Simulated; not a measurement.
# Nd2Cu2Si2, PBE: a self-consistent calculation at fixed positions

Program: an electronic-structure code (development build), plane waves with its own PAW datasets. The cell is strained, with displaced atoms. It was generated, and needn't be a real material.

## Input

Lengths are in Å, energies in eV and positions fractional. Keys for the starting density, mixing and convergence are left out.

```yaml
crystal:
  lattice:
    - [4.105538, 0.028356, -0.05639]
    - [-2.028212, 3.602496, 0.029258]
    - [-0.10477, 0.002279, 7.929337]
  atoms:
    - { symbol: Nd, position: [0.025893, 0.017041, 0.991513] }
    - { symbol: Nd, position: [0.061893, 0.04263, 0.494105] }
    - { symbol: Cu, position: [0.34633, 0.678567, 0.253365] }
    - { symbol: Cu, position: [0.668088, 0.347826, 0.74634] }
    - { symbol: Si, position: [0.324835, 0.654211, 0.754942] }
    - { symbol: Si, position: [0.672316, 0.359847, 0.264896] }
kpoints:
  mp_grid: { grid: [5, 5, 3], shift: [0.0, 0.0, 0.5] }
magnetization:
  spin_polarized: false
scf:
  occupations: { method: fermi_dirac }
  lower_state_search: "off"
hamiltonian:
  pseudopotentials: { kind: paw }
  xc: pbe
basis:
  ecutwfc: 420
```

## Result

- Free energy: -29184.1232 eV per cell, -4864.0205 eV per atom (its zero depends on the PAW datasets)
- Energy extrapolated to zero smearing: -29183.5141 eV per cell
- Valence electrons: 74
- k-points at the start of the run: 38
- Spin: not polarised

Electrons near each atom are the smooth valence density's integral over a sphere (radii in Å: Nd 1.40, Cu 1.40, Si 1.40). The spheres may overlap, only waves up to 11 Å⁻¹ are summed, and the values aren't ionic charges.

| Atom | Electrons |
|---|---|
| Nd 1 | 11.55 |
| Nd 2 | 11.56 |
| Cu 3 | 18.77 |
| Cu 4 | 18.78 |
| Si 5 | 3.48 |
| Si 6 | 3.49 |

Long-wave Fourier components of the smooth valence density, as its integral over the cell times exp(-iG·r), in electrons:

| h k l | d, Å | Re | Im |
|---|---|---|---|
| 0 0 1 | 7.927 | -1.04 | 0.21 |
| 0 0 2 | 3.964 | -18.8 | 2.08 |
| 0 1 0 | 3.616 | -2.25 | -1.60 |
| 1 0 0 | 3.591 | -2.95 | -3.64 |
| 1 -1 0 | 3.549 | -0.08 | -2.03 |
| 1 0 -1 | 3.300 | 24.0 | 0.04 |
| 0 1 1 | 3.291 | 24.3 | -0.64 |
| 0 1 -1 | 3.289 | -23.1 | 3.25 |
| 1 -1 -1 | 3.268 | -23.9 | -0.30 |
| 1 0 1 | 3.243 | -22.2 | 2.67 |
| 1 -1 1 | 3.211 | 24.5 | 1.65 |
| 1 0 -2 | 2.692 | 24.8 | -4.48 |
| 1 -1 -2 | 2.676 | 25.2 | -1.36 |
| 0 1 2 | 2.673 | 24.7 | -2.26 |

This state isn't known to be the ground state.
